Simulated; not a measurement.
# Ag2Ga2Se4, r2SCAN: a self-consistent calculation at fixed positions

Program: an electronic-structure code (development build), plane waves with its own PAW datasets. The cell is a known structure type with other elements put in, at an estimated volume. It was generated, and needn't be a real material.

## Input

Lengths are in Å, energies in eV and positions fractional. Keys for the starting density, mixing and convergence are left out.

```yaml
crystal:
  lattice:
    - [0.0, 5.963791, 0.0]
    - [5.963791, 0.0, 0.0]
    - [2.981896, 2.981896, -5.335178]
  atoms:
    - { symbol: Ag, position: [0.0, 0.0, 0.0] }
    - { symbol: Ag, position: [0.75, 0.25, 0.5] }
    - { symbol: Ga, position: [0.5, 0.5, 0.0] }
    - { symbol: Ga, position: [0.25, 0.75, 0.5] }
    - { symbol: Se, position: [0.375, 0.429, 0.75] }
    - { symbol: Se, position: [0.571, 0.125, 0.25] }
    - { symbol: Se, position: [0.875, 0.821, 0.75] }
    - { symbol: Se, position: [0.179, 0.625, 0.25] }
kpoints:
  mp_grid: { grid: [4, 4, 4], shift: [0.0, 0.0, 0.0] }
magnetization:
  spin_polarized: false
scf:
  occupations: { method: fermi_dirac }
  lower_state_search: "off"
hamiltonian:
  pseudopotentials: { kind: paw }
  xc: r2scan
basis:
  ecutwfc: 500
```

## Result

- Free energy: -44704.8011 eV per cell, -5588.1001 eV per atom (its zero depends on the PAW datasets)
- Energy extrapolated to zero smearing: -44704.8010 eV per cell
- Valence electrons: 128
- k-points at the start of the run: 13
- Spin: not polarised

Electrons near each atom are the smooth valence density's integral over a sphere (radii in Å: Ag 1.40, Ga 1.40, Se 1.40). The spheres may overlap, only waves up to 11 Å⁻¹ are summed, and the values aren't ionic charges.

| Atom | Electrons |
|---|---|
| Ag 1 | 17.99 |
| Ag 2 | 17.99 |
| Ga 3 | 12.40 |
| Ga 4 | 12.40 |
| Se 5 | 15.22 |
| Se 6 | 15.22 |
| Se 7 | 15.22 |
| Se 8 | 15.22 |

Long-wave Fourier components of the smooth valence density, as its integral over the cell times exp(-iG·r), in electrons:

| h k l | d, Å | Re | Im |
|---|---|---|---|
| 0 1 0 | 5.206 | -1.30 | 1.30 |
| 1 0 0 | 5.206 | -1.30 | -1.30 |
| 0 1 1 | 5.206 | -1.30 | -1.30 |
| 1 0 1 | 5.206 | -1.30 | 1.30 |
| 1 1 0 | 3.308 | 45.9 | 43.7 |
| 1 1 2 | 3.308 | 45.9 | -43.7 |
| 1 -1 1 | 3.308 | 45.9 | 43.7 |
| 1 -1 -1 | 3.308 | 45.9 | -43.7 |
| 0 1 -1 | 3.055 | 8.99 | 8.99 |
| 1 0 -1 | 3.055 | 8.99 | -8.99 |
| 0 1 2 | 3.055 | 8.99 | -8.99 |
| 1 0 2 | 3.055 | 8.99 | 8.99 |
| 0 2 1 | 2.982 | 4.64 | 0.00 |
| 2 0 1 | 2.982 | 4.64 | 0.00 |

This state isn't known to be the ground state.
